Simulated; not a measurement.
# Ag2Al2S4, a composed functional: a self-consistent calculation at fixed positions

Program: an electronic-structure code (development build), plane waves with its own PAW datasets. The cell is a known structure type with other elements put in, at an estimated volume, with no exact symmetry. It was generated, and needn't be a real material. It carries a charge of +2 e.

## Input

Lengths are in Å, energies in eV and positions fractional. Keys for the starting density, mixing and convergence are left out.

```yaml
crystal:
  lattice:
    - [0.01689144, 5.49343658, 6.957e-05]
    - [5.49578192, 0.01689144, 0.07494267]
    - [2.68882905, 2.7551019, -4.85161742]
  atoms:
    - { symbol: Ag, position: [0.99608, 0.018485, 0.992851] }
    - { symbol: Ag, position: [0.743712, 0.263922, 0.50175] }
    - { symbol: Al, position: [0.497496, 0.483805, 0.000844] }
    - { symbol: Al, position: [0.244546, 0.752406, 0.492041] }
    - { symbol: S, position: [0.379548, 0.408082, 0.755897] }
    - { symbol: S, position: [0.558383, 0.12903, 0.259255] }
    - { symbol: S, position: [0.897476, 0.820348, 0.724784] }
    - { symbol: S, position: [0.191917, 0.612756, 0.252768] }
kpoints:
  mp_grid: { grid: [4, 4, 4], shift: [0.0, 0.0, 0.0] }
magnetization:
  spin_polarized: false
scf:
  occupations: { method: tetrahedron }
  lower_state_search: "off"
hamiltonian:
  pseudopotentials: { kind: paw }
  xc:
    exchange: { pbe: { weight: 1.0, kappa: 1.241, mu: 0.1519 } }
    correlation: lyp
total_charge: 2
basis:
  ecutwfc: 420
```

## Result

- Free energy: -19714.4896 eV per cell, -2464.3112 eV per atom (its zero depends on the PAW datasets)
- Valence electrons: 66
- k-points at the start of the run: 36
- Spin: not polarised

Electrons near each atom are the smooth valence density's integral over a sphere (radii in Å: Ag 1.40, Al 1.40, S 1.32). The spheres may overlap, only waves up to 11 Å⁻¹ are summed, and the values aren't ionic charges.

| Atom | Electrons |
|---|---|
| Ag 1 | 17.90 |
| Ag 2 | 17.99 |
| Al 3 | 3.03 |
| Al 4 | 3.15 |
| S 5 | 5.54 |
| S 6 | 5.52 |
| S 7 | 5.51 |
| S 8 | 5.53 |

Long-wave Fourier components of the smooth valence density, as the integral over the cell of the density times exp(-iG·r), in electrons:

| h k l | d, Å | Re | Im |
|---|---|---|---|
| 0 0 1 | 4.888 | -0.88 | 0.77 |
| 0 1 0 | 4.847 | 10.9 | -15.1 |
| 1 0 1 | 4.789 | 12.1 | -11.0 |
| 1 0 0 | 4.789 | 11.7 | 11.9 |
| 0 1 1 | 4.734 | 13.6 | 11.0 |
| 1 1 1 | 3.897 | -0.05 | -0.20 |
| 1 -1 0 | 3.873 | 0.29 | -0.88 |
| 1 1 0 | 3.076 | 26.6 | 8.84 |
| 1 -1 1 | 3.064 | 27.0 | 14.0 |
| 1 1 2 | 3.018 | 26.4 | -10.7 |
| 1 -1 -1 | 3.007 | 25.0 | -6.42 |
| 0 1 -1 | 2.837 | 13.1 | 10.1 |
| 1 0 2 | 2.803 | 13.2 | 13.6 |
| 1 0 -1 | 2.802 | 13.1 | -13.7 |

This state isn't known to be the ground state.
